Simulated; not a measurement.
# SrAu2Si2, PBE0: a self-consistent calculation at fixed positions

Program: an electronic-structure code (development build), plane waves with its own PAW datasets. The cell is a known structure type with other elements put in, then strained and with its atoms displaced. It was generated, and needn't be a real material.

## Input

Lengths are in Å, energies in eV and positions fractional. Keys for the starting density, mixing and convergence are left out.

```yaml
crystal:
  lattice:
    - [0.00619, 4.342111, -0.017584]
    - [4.34178, 0.00619, 0.001082]
    - [2.17273, 2.194543, -5.05793]
  atoms:
    - { symbol: Sr, position: [0.106231, 0.019447, 0.973768] }
    - { symbol: Au, position: [0.816163, 0.390709, 0.480504] }
    - { symbol: Au, position: [0.288856, 0.759398, 0.535754] }
    - { symbol: Si, position: [0.355132, 0.404492, 0.218066] }
    - { symbol: Si, position: [0.63726, 0.656354, 0.71329] }
kpoints:
  mp_grid: { grid: [3, 3, 2], shift: [0, 0, 0] }
magnetization:
  spin_polarized: false
scf:
  occupations: { method: fermi_dirac }
hamiltonian:
  pseudopotentials: { kind: paw }
  xc: pbe0
basis:
  ecutwfc: 420
```

## Result

The hybrid ran on the mesh above. Its free energy and density were then corrected to a 5×5×4 mesh, by adding the change that a PBE run showed between the two meshes.

- Free energy: -31117.4950 eV per cell, -6223.4990 eV per atom (its zero depends on the PAW datasets)
- Valence electrons: 56
- k-points at the start of the run: 10
- Spin: not polarised

Electrons near each atom are the smooth valence density's integral over a sphere (radii in Å: Sr 1.40, Au 1.40, Si 1.40). The spheres may overlap, only waves up to 11 Å⁻¹ are summed, and the values aren't ionic charges.

| Atom | Electrons |
|---|---|
| Sr 1 | 8.16 |
| Au 2 | 18.39 |
| Au 3 | 18.25 |
| Si 4 | 3.53 |
| Si 5 | 4.63 |

Long-wave Fourier components of the smooth valence density, as its integral over the cell times exp(-iG·r), in electrons:

| h k l | d, Å | Re | Im |
|---|---|---|---|
| 0 0 1 | 5.050 | -24.0 | 2.80 |
| 1 0 1 | 4.001 | 4.86 | -4.65 |
| 0 1 0 | 3.990 | -6.82 | 5.01 |
| 0 1 1 | 3.988 | 9.25 | -3.19 |
| 1 0 0 | 3.977 | 4.64 | -4.70 |
| 1 1 1 | 3.075 | -8.75 | 14.6 |
| 1 -1 0 | 3.066 | -16.2 | -5.15 |
| 1 0 2 | 2.671 | -0.41 | 1.44 |
| 0 1 -1 | 2.661 | 15.2 | -6.17 |
| 0 1 2 | 2.660 | 3.64 | 1.81 |
| 1 0 -1 | 2.650 | -1.43 | -1.59 |
| 1 1 2 | 2.632 | 16.0 | -17.7 |
| 1 -1 1 | 2.628 | 21.6 | 0.24 |
| 1 1 0 | 2.620 | 15.0 | -15.7 |

This state isn't known to be the ground state.
